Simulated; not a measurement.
# P2Cu3K3, PBE: a self-consistent calculation at fixed positions

Program: an electronic-structure code (development build), plane waves with its own PAW datasets. The cell is disordered. It was generated, and needn't be a real material.

## Input

Lengths are in Å, energies in eV and positions fractional. Keys for the starting density, mixing and convergence are left out.

```yaml
crystal:
  lattice:
    - [6.421505, -0.113647, -0.732638]
    - [0.478567, 4.872201, 0.162503]
    - [-0.810559, 0.576283, 6.441995]
  atoms:
    - { symbol: P, position: [0.3026, 0.120356, 0.458523] }
    - { symbol: P, position: [0.665575, 0.80833, 0.931741] }
    - { symbol: Cu, position: [0.64071, 0.067822, 0.25896] }
    - { symbol: Cu, position: [0.371839, 0.259809, 0.893393] }
    - { symbol: Cu, position: [0.141521, 0.872974, 0.746795] }
    - { symbol: K, position: [0.896215, 0.512962, 0.44583] }
    - { symbol: K, position: [0.317308, 0.650479, 0.217828] }
    - { symbol: K, position: [0.916963, 0.275562, 0.969121] }
kpoints:
  mp_grid: { grid: [3, 4, 3], shift: [0.5, 0.0, 0.0] }
magnetization:
  spin_polarized: false
scf:
  occupations: { method: fermi_dirac }
  lower_state_search: "off"
hamiltonian:
  pseudopotentials: { kind: paw }
  xc: pbe
basis:
  ecutwfc: 420
```

## Result

- Free energy: -25996.1799 eV per cell, -3249.5225 eV per atom (its zero depends on the PAW datasets)
- Energy extrapolated to zero smearing: -25996.1016 eV per cell
- Valence electrons: 94
- k-points at the start of the run: 19
- Spin: not polarised

Electrons near each atom are the smooth valence density's integral over a sphere (radii in Å: P 1.39, Cu 1.40, K 1.40). The spheres may overlap, only waves up to 11 Å⁻¹ are summed, and the values aren't ionic charges.

| Atom | Electrons |
|---|---|
| P 1 | 4.17 |
| P 2 | 4.12 |
| Cu 3 | 18.23 |
| Cu 4 | 18.17 |
| Cu 5 | 18.19 |
| K 6 | 7.90 |
| K 7 | 7.95 |
| K 8 | 7.96 |

Long-wave Fourier components of the smooth valence density, as its integral over the cell times exp(-iG·r), in electrons:

| h k l | d, Å | Re | Im |
|---|---|---|---|
| 0 0 1 | 6.278 | 14.2 | 3.18 |
| 1 0 0 | 6.245 | -6.29 | -11.8 |
| 1 0 -1 | 5.104 | -35.8 | -21.8 |
| 0 1 0 | 4.842 | 18.1 | -11.6 |
| 0 1 1 | 4.102 | -2.40 | -12.4 |
| 1 1 0 | 4.038 | -1.34 | 16.4 |
| 1 0 1 | 3.964 | 16.9 | 8.75 |
| 1 -1 0 | 3.646 | -12.2 | -13.3 |
| 0 1 -1 | 3.613 | 4.64 | -14.6 |
| 1 -1 -1 | 3.549 | -19.5 | -18.6 |
| 1 1 -1 | 3.478 | -11.0 | -2.33 |
| 1 1 1 | 3.320 | 9.10 | 15.5 |
| 0 0 2 | 3.139 | -19.1 | 21.1 |
| 1 0 -2 | 3.133 | 2.31 | 13.6 |

This state isn't known to be the ground state.
